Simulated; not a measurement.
# Ge6Ni6Mg, r2SCAN: a self-consistent calculation at fixed positions

Program: an electronic-structure code (development build), plane waves with its own PAW datasets. The cell is a known structure type with other elements put in, then strained and with its atoms displaced. It was generated, and needn't be a real material.

## Input

Lengths are in Å, energies in eV and positions fractional. Keys for the starting density, mixing and convergence are left out.

```yaml
crystal:
  lattice:
    - [4.897839, -0.056869, 0.003559]
    - [-2.49817, 4.15558, -0.067397]
    - [0.005436, -0.115718, 7.580831]
  atoms:
    - { symbol: Ge, position: [0.367956, 0.66567, 0.989899] }
    - { symbol: Ge, position: [0.67775, 0.312587, 0.003777] }
    - { symbol: Ni, position: [0.019859, 0.558705, 0.249765] }
    - { symbol: Ni, position: [0.487468, 0.976479, 0.252774] }
    - { symbol: Ni, position: [0.508453, 0.511361, 0.259452] }
    - { symbol: Ni, position: [0.511424, 0.014216, 0.756094] }
    - { symbol: Ni, position: [0.0073, 0.486499, 0.751185] }
    - { symbol: Ni, position: [0.50559, 0.510407, 0.733754] }
    - { symbol: Ge, position: [0.996069, 0.000931, 0.335932] }
    - { symbol: Ge, position: [0.037138, 0.055422, 0.650444] }
    - { symbol: Mg, position: [0.99853, 0.019238, 0.993714] }
    - { symbol: Ge, position: [0.340973, 0.688223, 0.474568] }
    - { symbol: Ge, position: [0.623393, 0.301459, 0.504831] }
kpoints:
  mp_grid: { grid: [4, 5, 3], shift: [0.5, 0.5, 0.0] }
magnetization:
  spin_polarized: false
scf:
  occupations: { method: fermi_dirac }
  lower_state_search: "off"
hamiltonian:
  pseudopotentials: { kind: paw }
  xc: r2scan
basis:
  ecutwfc: 500
```

## Result

- Free energy: -62814.9910 eV per cell, -4831.9224 eV per atom (its zero depends on the PAW datasets)
- Energy extrapolated to zero smearing: -62814.9163 eV per cell
- Valence electrons: 202
- k-points at the start of the run: 30
- Spin: not polarised

Electrons near each atom are the smooth valence density's integral over a sphere (radii in Å: Ge 1.40, Ni 1.38, Mg 1.40). The spheres may overlap, only waves up to 11 Å⁻¹ are summed, and the values aren't ionic charges.

| Atom | Electrons |
|---|---|
| Ge 1 | 13.57 |
| Ge 2 | 13.57 |
| Ni 3 | 18.59 |
| Ni 4 | 18.81 |
| Ni 5 | 18.49 |
| Ni 6 | 18.49 |
| Ni 7 | 18.33 |
| Ni 8 | 18.46 |
| Ge 9 | 13.46 |
| Ge 10 | 13.49 |
| Mg 11 | 9.23 |
| Ge 12 | 13.89 |
| Ge 13 | 13.62 |

Long-wave Fourier components of the smooth valence density, as its integral over the cell times exp(-iG·r), in electrons:

| h k l | d, Å | Re | Im |
|---|---|---|---|
| 0 0 1 | 7.578 | -7.19 | -1.47 |
| 1 -1 0 | 4.255 | -22.1 | 3.99 |
| 1 0 0 | 4.168 | -27.3 | -3.41 |
| 0 1 0 | 4.125 | -17.9 | 1.46 |
| 0 0 2 | 3.789 | -47.7 | 4.13 |
| 1 -1 1 | 3.737 | -10.9 | 3.40 |
| 1 -1 -1 | 3.684 | -2.18 | 3.05 |
| 1 0 -1 | 3.675 | 1.55 | 4.44 |
| 0 1 -1 | 3.671 | -17.6 | 1.90 |
| 1 0 1 | 3.629 | -2.12 | 4.51 |
| 0 1 1 | 3.576 | 10.9 | -0.57 |
| 1 -1 2 | 2.854 | 4.02 | -3.01 |
| 0 1 -2 | 2.835 | 18.0 | -8.83 |
| 1 0 -2 | 2.825 | 2.04 | 4.34 |

This state isn't known to be the ground state.
